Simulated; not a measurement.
# Ag2Ce2, LDA with spin-orbit coupling: a self-consistent calculation at fixed positions

Program: an electronic-structure code (development build), plane waves with its own PAW datasets. The cell is a known structure type with other elements put in, at an estimated volume. It was generated, and needn't be a real material.

## Input

Lengths are in Å, energies in eV and positions fractional. Keys for the starting density, mixing and convergence are left out.

```yaml
crystal:
  lattice:
    - [3.771799, 0.0, 0.0]
    - [0.0, 7.543598, 0.0]
    - [0.0, 0.0, 3.771799]
  atoms:
    - { symbol: Ag, position: [0.0, 0.0, 0.0] }
    - { symbol: Ce, position: [0.5, 0.25, 0.5], spin: 0.55, spin_axis: [0.0, 0.0, 1.0] }
    - { symbol: Ag, position: [0.0, 0.5, 0.0] }
    - { symbol: Ce, position: [0.5, 0.75, 0.5], spin: 0.55, spin_axis: [0.86603, 0.0, -0.5] }
kpoints:
  mp_grid: { grid: [5, 3, 5], shift: [0.5, 0.0, 0.5] }
magnetization:
  noncollinear: true
  spin_orbit: true
scf:
  occupations: { method: fermi_dirac, width: 0.0652 }
hamiltonian:
  pseudopotentials: { kind: paw_fr }
  xc: lda
basis:
  ecutwfc: 420
```

## Result

The moments were held by a constraint that the input above leaves out: spin_locking {"lock_directions": true}.

- Free energy: -27727.0850 eV per cell, -6931.7713 eV per atom (its zero depends on the PAW datasets)
- Energy extrapolated to zero smearing: -27726.9586 eV per cell
- Valence electrons: 62
- k-points at the start of the run: 26
- Spin: spinor wavefunctions
- Total spin moment of the cell: about (0.7, 0.0, 0.4) μB

Electrons near each atom are the smooth valence density's integral over a sphere (radii in Å: Ag 1.40, Ce 1.40). The spheres may overlap, only waves up to 11 Å⁻¹ are summed, and the values aren't ionic charges. The spin moments are the program's own, under a smooth weight round each atom that overlaps its neighbours', so an atom can show some of a neighbour's spin and they needn't add up to the total.

| Atom | Electrons | Spin moment (x, y, z), μB |
|---|---|---|
| Ag 1 | 18.10 | 0.00, 0.00, 0.00 |
| Ce 2 | 9.27 | 0.00, 0.00, 0.68 |
| Ag 3 | 18.10 | 0.00, 0.00, 0.00 |
| Ce 4 | 9.27 | 0.59, 0.00, -0.34 |

Long-wave Fourier components of the smooth valence density, as its integral over the cell times exp(-iG·r), in electrons:

| h k l | d, Å | Re | Im |
|---|---|---|---|
| 0 0 1 | 3.772 | 16.6 | 0.00 |
| 0 2 0 | 3.772 | 16.6 | 0.00 |
| 1 0 0 | 3.772 | 16.6 | 0.00 |
| 0 2 1 | 2.667 | 30.2 | 0.00 |
| 0 2 -1 | 2.667 | 30.2 | 0.00 |
| 1 0 1 | 2.667 | 30.2 | 0.00 |
| 1 0 -1 | 2.667 | 30.2 | 0.00 |
| 1 2 0 | 2.667 | 30.2 | 0.00 |
| 1 -2 0 | 2.667 | 30.2 | 0.00 |
| 1 2 1 | 2.178 | 13.9 | 0.00 |
| 1 2 -1 | 2.178 | 13.9 | 0.00 |
| 1 -2 1 | 2.178 | 13.9 | 0.00 |
| 1 -2 -1 | 2.178 | 13.9 | 0.00 |
| 0 0 2 | 1.886 | 17.5 | 0.00 |

An open f shell has many self-consistent states, and a run often ends in a higher one.
